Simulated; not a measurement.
# Os4Na2, a composed functional: a self-consistent calculation at fixed positions

Program: an electronic-structure code (development build), plane waves with its own PAW datasets. The cell is a known structure type with other elements put in, at an estimated volume. It was generated, and needn't be a real material.

## Input

Lengths are in Å, energies in eV and positions fractional. Keys for the starting density, mixing and convergence are left out.

```yaml
crystal:
  lattice:
    - [0.0, 3.704289, 3.704289]
    - [3.704289, 0.0, 3.704289]
    - [3.704289, 3.704289, 0.0]
  atoms:
    - { symbol: Os, position: [0.5, 0.5, 0.5] }
    - { symbol: Os, position: [0.0, 0.5, 0.5] }
    - { symbol: Os, position: [0.5, 0.5, 0.0] }
    - { symbol: Os, position: [0.5, 0.0, 0.5] }
    - { symbol: Na, position: [0.125, 0.125, 0.125] }
    - { symbol: Na, position: [0.875, 0.875, 0.875] }
kpoints:
  mp_grid: { grid: [4, 4, 4], shift: [0.0, 0.0, 0.0] }
magnetization:
  spin_polarized: false
scf:
  occupations: { method: fermi_dirac }
  lower_state_search: "off"
hamiltonian:
  pseudopotentials: { kind: paw }
  xc: { exchange: { slater: 0.48, rpbe: 0.52 }, correlation: pbe }
basis:
  ecutwfc: 420
```

## Result

- Free energy: -47825.0316 eV per cell, -7970.8386 eV per atom (its zero depends on the PAW datasets)
- Energy extrapolated to zero smearing: -47824.9223 eV per cell
- Valence electrons: 82
- k-points at the start of the run: 8
- Spin: not polarised

Electrons near each atom are the smooth valence density's integral over a sphere (radii in Å: Os 1.40, Na 1.40). The spheres may overlap, only waves up to 11 Å⁻¹ are summed, and the values aren't ionic charges.

| Atom | Electrons |
|---|---|
| Os 1 | 14.94 |
| Os 2 | 14.94 |
| Os 3 | 14.94 |
| Os 4 | 14.94 |
| Na 5 | 8.56 |
| Na 6 | 8.56 |

Long-wave Fourier components of the smooth valence density, as its integral over the cell times exp(-iG·r), in electrons:

| h k l | d, Å | Re | Im |
|---|---|---|---|
| 0 1 0 | 4.277 | -13.0 | 0.00 |
| 1 0 0 | 4.277 | -13.0 | 0.00 |
| 0 0 1 | 4.277 | -13.0 | 0.00 |
| 1 1 1 | 4.277 | 13.0 | 0.00 |
| 0 1 -1 | 2.619 | 12.5 | 0.00 |
| 1 0 -1 | 2.619 | 12.5 | 0.00 |
| 1 -1 0 | 2.619 | 12.5 | 0.00 |
| 1 1 2 | 2.619 | -12.5 | 0.00 |
| 1 2 1 | 2.619 | -12.5 | 0.00 |
| 2 1 1 | 2.619 | -12.5 | 0.00 |
| 0 2 1 | 2.234 | -20.3 | 0.00 |
| 1 1 -1 | 2.234 | 20.3 | 0.00 |
| 1 -1 1 | 2.234 | 20.3 | 0.00 |
| 1 -1 -1 | 2.234 | 20.3 | 0.00 |

This state isn't known to be the ground state.
